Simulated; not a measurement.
# F6MnRb2Na, PBE: a self-consistent calculation at fixed positions

Program: an electronic-structure code (development build), plane waves with its own PAW datasets. The cell matches entry 1532271 of the Crystallography Open Database, at 1.046 times its volume per atom.

## Input

Lengths are in Å, energies in eV and positions fractional. Keys for the starting density, mixing and convergence are left out.

```yaml
crystal:
  lattice:
    - [-3.00179328, 3.00179328, 4.39484866]
    - [3.00179328, -3.00179328, 4.39484866]
    - [3.00179328, 3.00179328, -4.39484866]
  atoms:
    - { symbol: F, position: [0.231, 0.231, 0.0] }
    - { symbol: F, position: [0.769, 0.769, 0.0] }
    - { symbol: Mn, position: [0.0, 0.0, 0.0] }
    - { symbol: Rb, position: [0.75, 0.25, 0.5] }
    - { symbol: Rb, position: [0.25, 0.75, 0.5] }
    - { symbol: F, position: [0.221, 0.221, 0.442] }
    - { symbol: F, position: [0.221, 0.779, 0.0] }
    - { symbol: F, position: [0.779, 0.779, 0.558] }
    - { symbol: F, position: [0.779, 0.221, 0.0] }
    - { symbol: Na, position: [0.5, 0.5, 0.0] }
kpoints:
  mp_grid: { grid: [4, 4, 4], shift: [0.5, 0.5, 0.5] }
magnetization:
  spin_polarized: true
scf:
  occupations: { method: methfessel_paxton, width: 0.0411 }
hamiltonian:
  pseudopotentials: { kind: paw }
  xc: pbe
basis:
  ecutwfc: 420
```

## Result

- Free energy: -16780.5617 eV per cell, -1678.0562 eV per atom (its zero depends on the PAW datasets)
- Energy extrapolated to zero smearing: -16780.5617 eV per cell
- Valence electrons: 84
- k-points at the start of the run: 32 (the crystal's symmetry wasn't imposed)
- Spin: collinear
- Total spin moment of the cell: about 4.0 μB

Electrons near each atom are the smooth valence density's integral over a sphere (radii in Å: F 0.96, Mn 1.40, Rb 1.40, Na 1.40). The spheres may overlap, only waves up to 11 Å⁻¹ are summed, and the values aren't ionic charges. The spin moments are the program's own, from other spheres that don't overlap.

| Atom | Electrons | Spin moment, μB |
|---|---|---|
| F 1 | 6.71 | 0.08 |
| F 2 | 6.71 | 0.08 |
| Mn 3 | 15.31 | 3.18 |
| Rb 4 | 7.46 | 0.00 |
| Rb 5 | 7.46 | 0.00 |
| F 6 | 6.72 | 0.03 |
| F 7 | 6.72 | 0.03 |
| F 8 | 6.72 | 0.03 |
| F 9 | 6.72 | 0.03 |
| Na 10 | 8.31 | 0.00 |

Long-wave Fourier components of the smooth valence density, as the integral over the cell of the density times exp(-iG·r), in electrons:

| h k l | d, Å | Re | Im |
|---|---|---|---|
| 0 1 0 | 4.957 | 11.1 | 0.00 |
| 0 1 -1 | 4.957 | 11.1 | 0.00 |
| 1 0 0 | 4.957 | 11.1 | 0.00 |
| 1 0 -1 | 4.957 | 11.1 | 0.00 |
| 1 1 -1 | 4.395 | 20.5 | 0.00 |
| 0 0 1 | 4.245 | 21.2 | 0.00 |
| 1 -1 0 | 4.245 | 21.2 | 0.00 |
| 1 1 0 | 3.053 | 15.4 | 0.00 |
| 0 2 -1 | 3.053 | 15.4 | 0.00 |
| 1 1 -2 | 3.053 | 15.4 | 0.00 |
| 2 0 -1 | 3.053 | 15.4 | 0.00 |
| 1 -1 1 | 3.002 | 15.7 | 0.00 |
| 1 -1 -1 | 3.002 | 15.7 | 0.00 |
| 1 2 -1 | 2.633 | 3.18 | 0.00 |

This state isn't known to be the ground state.
